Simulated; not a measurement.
# O9P3NaCu, r2SCAN: a self-consistent calculation at fixed positions

Program: an electronic-structure code (development build), plane waves with its own PAW datasets. The cell is a known structure type with other elements put in, at an estimated volume. It was generated, and needn't be a real material.

## Input

Lengths are in Å, energies in eV and positions fractional. Keys for the starting density, mixing and convergence are left out.

```yaml
crystal:
  lattice:
    - [4.86591633, 2.80933736, 2.24149886]
    - [-4.86591633, 2.80933736, 2.24149886]
    - [0.0, -5.61867572, 2.24149886]
  atoms:
    - { symbol: O, position: [0.6401, 0.9022, 0.9425] }
    - { symbol: O, position: [0.9425, 0.6401, 0.9022] }
    - { symbol: O, position: [0.9022, 0.9425, 0.6401] }
    - { symbol: P, position: [0.4795, 0.0311, 0.8974] }
    - { symbol: P, position: [0.8974, 0.4795, 0.0311] }
    - { symbol: P, position: [0.0311, 0.8974, 0.4795] }
    - { symbol: O, position: [0.2751, 0.8695, 0.6217] }
    - { symbol: O, position: [0.6217, 0.2751, 0.8695] }
    - { symbol: O, position: [0.8695, 0.6217, 0.2751] }
    - { symbol: Na, position: [0.4933, 0.4933, 0.4933] }
    - { symbol: O, position: [0.3653, 0.0995, 0.0686] }
    - { symbol: O, position: [0.0686, 0.3653, 0.0995] }
    - { symbol: O, position: [0.0995, 0.0686, 0.3653] }
    - { symbol: Cu, position: [0.0, 0.0, 0.0] }
kpoints:
  mp_grid: { grid: [4, 4, 4], shift: [0.5, 0.5, 0.5] }
magnetization:
  spin_polarized: false
scf:
  occupations: { method: cold, width: 0.063 }
  lower_state_search: "off"
hamiltonian:
  pseudopotentials: { kind: paw }
  xc: r2scan
total_charge: 2
basis:
  ecutwfc: 500
```

## Result

- Free energy: -15524.7302 eV per cell, -1108.9093 eV per atom (its zero depends on the PAW datasets)
- Energy extrapolated to zero smearing: -15524.7238 eV per cell
- Valence electrons: 95
- k-points at the start of the run: 12
- Spin: not polarised

Electrons near each atom are the smooth valence density's integral over a sphere (radii in Å: O 0.95, P 1.39, Na 1.40, Cu 1.40). The spheres may overlap, only waves up to 11 Å⁻¹ are summed, and the values aren't ionic charges.

| Atom | Electrons |
|---|---|
| O 1 | 5.95 |
| O 2 | 5.95 |
| O 3 | 5.95 |
| P 4 | 10.69 |
| P 5 | 10.69 |
| P 6 | 10.69 |
| O 7 | 6.12 |
| O 8 | 6.12 |
| O 9 | 6.12 |
| Na 10 | 8.06 |
| O 11 | 5.94 |
| O 12 | 5.94 |
| O 13 | 5.94 |
| Cu 14 | 18.92 |

Long-wave Fourier components of the smooth valence density, as its integral over the cell times exp(-iG·r), in electrons:

| h k l | d, Å | Re | Im |
|---|---|---|---|
| 0 0 1 | 5.256 | 22.4 | 2.64 |
| 0 1 0 | 5.256 | 22.4 | 2.64 |
| 1 0 0 | 5.256 | 22.4 | 2.64 |
| 0 1 -1 | 4.866 | 19.6 | -17.0 |
| 1 0 -1 | 4.866 | 19.6 | 17.0 |
| 1 -1 0 | 4.866 | 19.6 | -17.0 |
| 1 1 -1 | 3.571 | -4.87 | -6.17 |
| 1 -1 1 | 3.571 | -4.87 | -6.17 |
| 1 -1 -1 | 3.571 | -4.87 | 6.17 |
| 1 1 0 | 3.123 | 9.45 | -0.39 |
| 0 1 1 | 3.123 | 9.45 | -0.39 |
| 1 0 1 | 3.123 | 9.45 | -0.39 |
| 0 1 -2 | 2.879 | 12.6 | 1.44 |
| 0 2 -1 | 2.879 | 14.9 | 0.10 |

This state isn't known to be the ground state.
